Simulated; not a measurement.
# Ta2S6, RPBE: a self-consistent calculation at fixed positions

Program: an electronic-structure code (development build), plane waves with its own PAW datasets. The cell is a known structure type with other elements put in, at an estimated volume, with no exact symmetry. It was generated, and needn't be a real material.

## Input

Lengths are in Å, energies in eV and positions fractional. Keys for the starting density, mixing and convergence are left out.

```yaml
crystal:
  lattice:
    - [1.65066983, 2.83236254, 0.09232624]
    - [-1.70989136, 2.86655452, 0.04421412]
    - [0.25374645, 0.41576543, 17.17611309]
  atoms:
    - { symbol: Ta, position: [0.381071, 0.314688, 0.248187] }
    - { symbol: Ta, position: [0.667494, 0.644527, 0.757068] }
    - { symbol: S, position: [0.945969, 0.019317, 0.161004] }
    - { symbol: S, position: [0.972739, 0.983525, 0.656658] }
    - { symbol: S, position: [0.085601, 0.968609, 0.355326] }
    - { symbol: S, position: [0.990265, 0.968867, 0.836343] }
    - { symbol: S, position: [0.99062, 0.073862, 0.003577] }
    - { symbol: S, position: [0.003686, 0.008562, 0.505378] }
kpoints:
  mp_grid: { grid: [6, 6, 1], shift: [0.5, 0.0, 0.5] }
magnetization:
  spin_polarized: false
scf:
  occupations: { method: fermi_dirac }
  lower_state_search: "off"
hamiltonian:
  pseudopotentials: { kind: paw }
  xc: rpbe
basis:
  ecutwfc: 420
```

## Result

- Free energy: -25323.6604 eV per cell, -3165.4575 eV per atom (its zero depends on the PAW datasets)
- Energy extrapolated to zero smearing: -25323.5498 eV per cell
- Valence electrons: 62
- k-points at the start of the run: 18
- Spin: not polarised

Electrons near each atom are the smooth valence density's integral over a sphere (radii in Å: Ta 1.40, S 1.32). The spheres may overlap, only waves up to 11 Å⁻¹ are summed, and the values aren't ionic charges.

| Atom | Electrons |
|---|---|
| Ta 1 | 11.33 |
| Ta 2 | 11.46 |
| S 3 | 5.61 |
| S 4 | 5.35 |
| S 5 | 5.27 |
| S 6 | 5.67 |
| S 7 | 4.80 |
| S 8 | 4.83 |

Long-wave Fourier components of the smooth valence density, as its integral over the cell times exp(-iG·r), in electrons:

| h k l | d, Å | Re | Im |
|---|---|---|---|
| 0 0 1 | 17.156 | 0.00 | 0.37 |
| 0 0 2 | 8.578 | -20.9 | 0.36 |
| 0 0 3 | 5.718 | -2.13 | -1.03 |
| 0 0 4 | 4.289 | 14.9 | -1.29 |
| 0 0 5 | 3.431 | 4.37 | 0.18 |
| 0 1 0 | 2.921 | 7.70 | -1.04 |
| 0 1 -1 | 2.880 | 10.5 | 0.13 |
| 0 1 1 | 2.879 | -11.8 | -2.28 |
| 1 0 0 | 2.866 | 5.87 | 1.44 |
| 0 0 6 | 2.859 | 1.39 | -0.30 |
| 1 0 1 | 2.850 | -10.5 | 3.37 |
| 1 1 0 | 2.846 | 8.89 | 0.04 |
| 1 1 1 | 2.830 | 9.71 | -0.29 |
| 1 0 -1 | 2.804 | 9.71 | -0.59 |

This state isn't known to be the ground state.
